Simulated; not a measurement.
# Hf2Au, PBE: a self-consistent calculation at fixed positions

Program: an electronic-structure code (development build), plane waves with its own PAW datasets. The cell matches entry 1510176 of the Crystallography Open Database, at 1.018 times its volume per atom.

## Input

Lengths are in Å, energies in eV and positions fractional. Keys for the starting density, mixing and convergence are left out.

```yaml
crystal:
  lattice:
    - [0.0, 3.25001, 0.0]
    - [3.25001, 0.0, 0.0]
    - [1.625005, 1.625005, -5.837172]
  atoms:
    - { symbol: Hf, position: [0.34, 0.34, 0.32] }
    - { symbol: Hf, position: [0.66, 0.66, 0.68] }
    - { symbol: Au, position: [0.0, 0.0, 0.0] }
kpoints:
  mp_grid: { grid: [6, 6, 3], shift: [0.5, 0.5, 0.5] }
magnetization:
  spin_polarized: false
scf:
  occupations: { method: fermi_dirac }
  lower_state_search: "off"
hamiltonian:
  pseudopotentials: { kind: paw }
  xc: pbe
basis:
  ecutwfc: 420
```

## Result

- Free energy: -44593.3627 eV per cell, -14864.4542 eV per atom (its zero depends on the PAW datasets)
- Energy extrapolated to zero smearing: -44593.3389 eV per cell
- Valence electrons: 71
- k-points at the start of the run: 33
- Spin: not polarised

Electrons near each atom are the smooth valence density's integral over a sphere (radii in Å: Hf 1.40, Au 1.40). The spheres may overlap, only waves up to 11 Å⁻¹ are summed, and the values aren't ionic charges.

| Atom | Electrons |
|---|---|
| Hf 1 | 23.93 |
| Hf 2 | 23.93 |
| Au 3 | 17.98 |

Long-wave Fourier components of the smooth valence density, as its integral over the cell times exp(-iG·r), in electrons:

| h k l | d, Å | Re | Im |
|---|---|---|---|
| 0 0 1 | 5.837 | -3.09 | 0.00 |
| 0 1 0 | 3.131 | -6.93 | 0.00 |
| 0 1 1 | 3.131 | -6.93 | 0.00 |
| 1 0 0 | 3.131 | -6.93 | 0.00 |
| 1 0 1 | 3.131 | -6.93 | 0.00 |
| 0 0 2 | 2.919 | -10.2 | 0.00 |
| 0 1 2 | 2.494 | 39.5 | 0.00 |
| 0 1 -1 | 2.494 | 39.5 | 0.00 |
| 1 0 2 | 2.494 | 39.5 | 0.00 |
| 1 0 -1 | 2.494 | 39.5 | 0.00 |
| 1 1 1 | 2.298 | 36.7 | 0.00 |
| 1 -1 0 | 2.298 | 36.7 | 0.00 |
| 1 1 0 | 2.138 | -3.27 | 0.00 |
| 1 1 2 | 2.138 | -3.27 | 0.00 |

This state isn't known to be the ground state.
